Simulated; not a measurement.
# Y2Rb2S4, r2SCAN: a self-consistent calculation at fixed positions

Program: an electronic-structure code (development build), plane waves with its own PAW datasets. The cell is strained, with displaced atoms. It was generated, and needn't be a real material. It carries a charge of -2 e.

## Input

Lengths are in Å, energies in eV and positions fractional. Keys for the starting density, mixing and convergence are left out.

```yaml
crystal:
  lattice:
    - [6.082435, 3.402171, 0.065806]
    - [-2.06176, 3.461549, 0.029586]
    - [-2.010548, 1.24769, 7.418744]
  atoms:
    - { symbol: "Y", position: [0.239066, 0.341864, 0.488113] }
    - { symbol: "Y", position: [0.738854, 0.739613, 0.515287] }
    - { symbol: Rb, position: [0.001391, 0.959394, 0.03162] }
    - { symbol: Rb, position: [0.525711, 0.518312, 0.019243] }
    - { symbol: S, position: [0.110091, 0.626909, 0.685356] }
    - { symbol: S, position: [0.616841, 0.167655, 0.688339] }
    - { symbol: S, position: [0.404712, 0.812207, 0.295508] }
    - { symbol: S, position: [0.852074, 0.340594, 0.306812] }
kpoints:
  mp_grid: { grid: [3, 5, 3], shift: [0.0, 0.0, 0.5] }
magnetization:
  spin_polarized: false
scf:
  occupations: { method: cold, width: 0.0334 }
  lower_state_search: "off"
hamiltonian:
  pseudopotentials: { kind: paw }
  xc: r2scan
total_charge: -2
basis:
  ecutwfc: 500
```

## Result

- Free energy: -17895.9926 eV per cell, -2236.9991 eV per atom (its zero depends on the PAW datasets)
- Energy extrapolated to zero smearing: -17895.9924 eV per cell
- Valence electrons: 66
- k-points at the start of the run: 23
- Spin: not polarised

Electrons near each atom are the smooth valence density's integral over a sphere (radii in Å: Y 1.40, Rb 1.40, S 1.32). The spheres may overlap, only waves up to 11 Å⁻¹ are summed, and the values aren't ionic charges.

| Atom | Electrons |
|---|---|
| Y 1 | 9.15 |
| Y 2 | 9.13 |
| Rb 3 | 7.57 |
| Rb 4 | 7.60 |
| S 5 | 5.55 |
| S 6 | 5.56 |
| S 7 | 5.59 |
| S 8 | 5.54 |

Long-wave Fourier components of the smooth valence density, as the integral over the cell of the density times exp(-iG·r), in electrons:

| h k l | d, Å | Re | Im |
|---|---|---|---|
| 0 0 1 | 7.413 | -11.3 | -2.54 |
| 1 0 0 | 6.902 | -0.97 | 2.58 |
| 1 0 -1 | 5.434 | 0.45 | -0.13 |
| 1 0 1 | 4.740 | -0.43 | 0.90 |
| 0 1 1 | 3.901 | 4.84 | 0.85 |
| 0 1 0 | 3.872 | -5.75 | 2.82 |
| 0 0 2 | 3.707 | 11.6 | -4.38 |
| 1 -1 -1 | 3.487 | -0.25 | -3.83 |
| 1 0 -2 | 3.468 | -0.89 | 1.02 |
| 2 0 0 | 3.451 | -1.35 | -3.62 |
| 1 1 0 | 3.393 | 0.39 | 2.17 |
| 1 -1 0 | 3.360 | 7.78 | 2.86 |
| 1 1 1 | 3.313 | 7.88 | -5.66 |
| 2 0 -1 | 3.305 | 8.88 | 1.60 |

This state isn't known to be the ground state.
